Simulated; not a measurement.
# Pt5Sr, PBE: a self-consistent calculation at fixed positions

Program: an electronic-structure code (development build), plane waves with its own PAW datasets. The cell matches entry 1523823 of the Crystallography Open Database, at 1.048 times its volume per atom.

## Input

Lengths are in Å, energies in eV and positions fractional. Keys for the starting density, mixing and convergence are left out.

```yaml
crystal:
  lattice:
    - [5.481227, 0.0, 0.0]
    - [-2.740613, 4.746883, 0.0]
    - [0.0, 0.0, 4.432106]
  atoms:
    - { symbol: Pt, position: [0.5, 0.0, 0.5] }
    - { symbol: Pt, position: [0.5, 0.5, 0.5] }
    - { symbol: Pt, position: [0.0, 0.5, 0.5] }
    - { symbol: Pt, position: [0.3333, 0.6667, 0.0] }
    - { symbol: Pt, position: [0.6666, 0.3333, 0.0] }
    - { symbol: Sr, position: [0.0, 0.0, 0.0] }
kpoints:
  mp_grid: { grid: [4, 4, 4], shift: [0.0, 0.0, 0.0] }
magnetization:
  spin_polarized: false
scf:
  occupations: { method: fermi_dirac }
  lower_state_search: "off"
hamiltonian:
  pseudopotentials: { kind: paw }
  xc: pbe
basis:
  ecutwfc: 420
```

## Result

- Free energy: -66162.5310 eV per cell, -11027.0885 eV per atom (its zero depends on the PAW datasets)
- Energy extrapolated to zero smearing: -66162.4525 eV per cell
- Valence electrons: 100
- k-points at the start of the run: 21
- Spin: not polarised

Electrons near each atom are the smooth valence density's integral over a sphere (radii in Å: Pt 1.40, Sr 1.40). The spheres may overlap, only waves up to 11 Å⁻¹ are summed, and the values aren't ionic charges.

| Atom | Electrons |
|---|---|
| Pt 1 | 17.02 |
| Pt 2 | 17.01 |
| Pt 3 | 17.01 |
| Pt 4 | 17.00 |
| Pt 5 | 17.00 |
| Sr 6 | 8.07 |

Long-wave Fourier components of the smooth valence density, as its integral over the cell times exp(-iG·r), in electrons:

| h k l | d, Å | Re | Im |
|---|---|---|---|
| 0 1 0 | 4.747 | -22.1 | 0.00 |
| 1 -1 0 | 4.747 | -22.1 | 0.00 |
| 1 0 0 | 4.747 | -22.1 | 0.00 |
| 0 0 1 | 4.432 | -7.31 | 0.00 |
| 0 1 1 | 3.240 | 5.00 | 0.00 |
| 0 1 -1 | 3.240 | 5.00 | 0.00 |
| 1 -1 1 | 3.240 | 5.00 | 0.00 |
| 1 -1 -1 | 3.240 | 5.00 | 0.00 |
| 1 0 1 | 3.240 | 5.00 | 0.00 |
| 1 0 -1 | 3.240 | 5.00 | 0.00 |
| 1 1 0 | 2.741 | 13.8 | 0.01 |
| 1 -2 0 | 2.741 | 13.8 | 0.01 |
| 2 -1 0 | 2.741 | 13.8 | 0.01 |
| 0 2 0 | 2.373 | 19.8 | 0.00 |

This state isn't known to be the ground state.
